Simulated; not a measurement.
# TiGe6Br6, r2SCAN: a self-consistent calculation at fixed positions

Program: an electronic-structure code (development build), plane waves with its own PAW datasets. The cell is a known structure type with other elements put in, then strained and with its atoms displaced. It was generated, and needn't be a real material.

## Input

Lengths are in Å, energies in eV and positions fractional. Keys for the starting density, mixing and convergence are left out.

```yaml
crystal:
  lattice:
    - [2.928679, 5.040807, -0.041552]
    - [-2.839615, 4.989386, 0.008363]
    - [-0.077987, -0.029939, 9.113738]
  atoms:
    - { symbol: Ti, position: [0.98745, 0.00393, 0.038838] }
    - { symbol: Ge, position: [0.303801, 0.321548, 0.508704] }
    - { symbol: Ge, position: [0.694435, 0.63182, 0.500467] }
    - { symbol: Ge, position: [0.378192, 0.289406, 0.98802] }
    - { symbol: Ge, position: [0.652009, 0.676376, 0.974602] }
    - { symbol: Ge, position: [0.980698, 0.118775, 0.330438] }
    - { symbol: Ge, position: [0.9636, 0.024586, 0.60257] }
    - { symbol: Br, position: [0.551561, 0.478317, 0.234475] }
    - { symbol: Br, position: [0.42201, 0.045206, 0.228067] }
    - { symbol: Br, position: [0.050586, 0.513403, 0.213239] }
    - { symbol: Br, position: [0.007408, 0.439072, 0.737182] }
    - { symbol: Br, position: [0.573267, 0.003902, 0.805673] }
    - { symbol: Br, position: [0.537638, 0.466613, 0.745238] }
kpoints:
  mp_grid: { grid: [4, 4, 2], shift: [0.0, 0.5, 0.0] }
magnetization:
  spin_polarized: false
scf:
  occupations: { method: fermi_dirac }
  lower_state_search: "off"
hamiltonian:
  pseudopotentials: { kind: paw }
  xc: r2scan
basis:
  ecutwfc: 500
```

## Result

- Free energy: -45065.5715 eV per cell, -3466.5824 eV per atom (its zero depends on the PAW datasets)
- Energy extrapolated to zero smearing: -45065.4280 eV per cell
- Valence electrons: 138
- k-points at the start of the run: 16
- Spin: not polarised

Electrons near each atom are the smooth valence density's integral over a sphere (radii in Å: Ti 1.40, Ge 1.40, Br 1.40). The spheres may overlap, only waves up to 11 Å⁻¹ are summed, and the values aren't ionic charges.

| Atom | Electrons |
|---|---|
| Ti 1 | 10.42 |
| Ge 2 | 12.59 |
| Ge 3 | 12.56 |
| Ge 4 | 13.09 |
| Ge 5 | 12.93 |
| Ge 6 | 12.95 |
| Ge 7 | 12.62 |
| Br 8 | 6.30 |
| Br 9 | 6.38 |
| Br 10 | 6.34 |
| Br 11 | 6.31 |
| Br 12 | 6.52 |
| Br 13 | 6.32 |

Long-wave Fourier components of the smooth valence density, as its integral over the cell times exp(-iG·r), in electrons:

| h k l | d, Å | Re | Im |
|---|---|---|---|
| 0 0 1 | 9.113 | -2.01 | -2.68 |
| 1 0 0 | 5.038 | 0.69 | 7.15 |
| 1 1 0 | 5.014 | -3.02 | -7.29 |
| 0 1 0 | 4.962 | -1.15 | -17.6 |
| 0 0 2 | 4.556 | 24.3 | -4.01 |
| 1 0 -1 | 4.443 | -9.12 | 6.53 |
| 1 1 -1 | 4.405 | 1.32 | 10.7 |
| 1 1 1 | 4.381 | -11.0 | 1.37 |
| 0 1 1 | 4.379 | -3.16 | 1.84 |
| 1 0 1 | 4.376 | -19.5 | -7.49 |
| 0 1 -1 | 4.337 | 6.32 | 9.72 |
| 1 0 -2 | 3.410 | -7.36 | 10.7 |
| 1 1 -2 | 3.383 | -18.6 | 10.1 |
| 0 1 2 | 3.375 | -3.72 | -0.78 |

This state isn't known to be the ground state.
